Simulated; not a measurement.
# Co2Sb2S2, PBE with spin-orbit coupling: a self-consistent calculation at fixed positions

Program: an electronic-structure code (development build), plane waves with its own PAW datasets. The cell is strained, with displaced atoms. It was generated, and needn't be a real material.

## Input

Lengths are in Å, energies in eV and positions fractional. Keys for the starting density, mixing and convergence are left out.

```yaml
crystal:
  lattice:
    - [4.870118, 0.001818, 0.000259]
    - [0.002183, 5.854014, -0.002847]
    - [0.000191, -0.001755, 3.611172]
  atoms:
    - { symbol: Co, position: [0.313364, 0.012965, 0.002692], spin: 3, spin_axis: [-0.10429, 0.31394, -0.9437] }
    - { symbol: Co, position: [0.726898, 0.503439, 0.507021], spin: 3, spin_axis: [-0.41775, 0.85891, -0.29624] }
    - { symbol: Sb, position: [0.04167, 0.341352, 0.981143] }
    - { symbol: Sb, position: [0.937466, 0.88714, 0.474768] }
    - { symbol: S, position: [0.433603, 0.659067, 0.993675] }
    - { symbol: S, position: [0.540209, 0.130251, 0.501851] }
kpoints:
  mp_grid: { grid: [4, 3, 5], shift: [0.5, 0.0, 0.0] }
magnetization:
  noncollinear: true
  spin_orbit: true
scf:
  occupations: { method: fermi_dirac, width: 0.0183 }
hamiltonian:
  pseudopotentials: { kind: paw_fr }
  xc: pbe
basis:
  ecutwfc: 420
```

## Result

- Free energy: -25031.9840 eV per cell, -4171.9973 eV per atom (its zero depends on the PAW datasets)
- Energy extrapolated to zero smearing: -25031.9829 eV per cell
- Valence electrons: 76
- k-points at the start of the run: 60
- Spin: spinor wavefunctions, with every site's spin moment under 0.01 μB

Electrons near each atom are the smooth valence density's integral over a sphere (radii in Å: Co 1.39, Sb 1.40, S 1.32). The spheres may overlap, only waves up to 11 Å⁻¹ are summed, and the values aren't ionic charges.

| Atom | Electrons |
|---|---|
| Co 1 | 17.42 |
| Co 2 | 16.88 |
| Sb 3 | 13.25 |
| Sb 4 | 13.21 |
| S 5 | 5.42 |
| S 6 | 5.58 |

Long-wave Fourier components of the smooth valence density, as its integral over the cell times exp(-iG·r), in electrons:

| h k l | d, Å | Re | Im |
|---|---|---|---|
| 0 1 0 | 5.854 | 3.31 | -2.77 |
| 1 0 0 | 4.870 | 6.27 | 1.79 |
| 1 1 0 | 3.745 | -6.51 | -22.8 |
| 1 -1 0 | 3.743 | 2.21 | -18.8 |
| 0 0 1 | 3.611 | 0.09 | 0.15 |
| 0 1 -1 | 3.075 | 8.89 | -7.97 |
| 0 1 1 | 3.072 | 12.3 | -12.9 |
| 0 2 0 | 2.927 | 21.4 | 9.11 |
| 1 0 1 | 2.901 | -2.47 | -31.2 |
| 1 0 -1 | 2.901 | -2.58 | -30.4 |
| 1 1 -1 | 2.600 | -15.5 | -12.6 |
| 1 -1 1 | 2.600 | -14.2 | 11.7 |
| 1 1 1 | 2.599 | -11.3 | -14.7 |
| 1 -1 -1 | 2.598 | -12.2 | 14.3 |

This state isn't known to be the ground state.
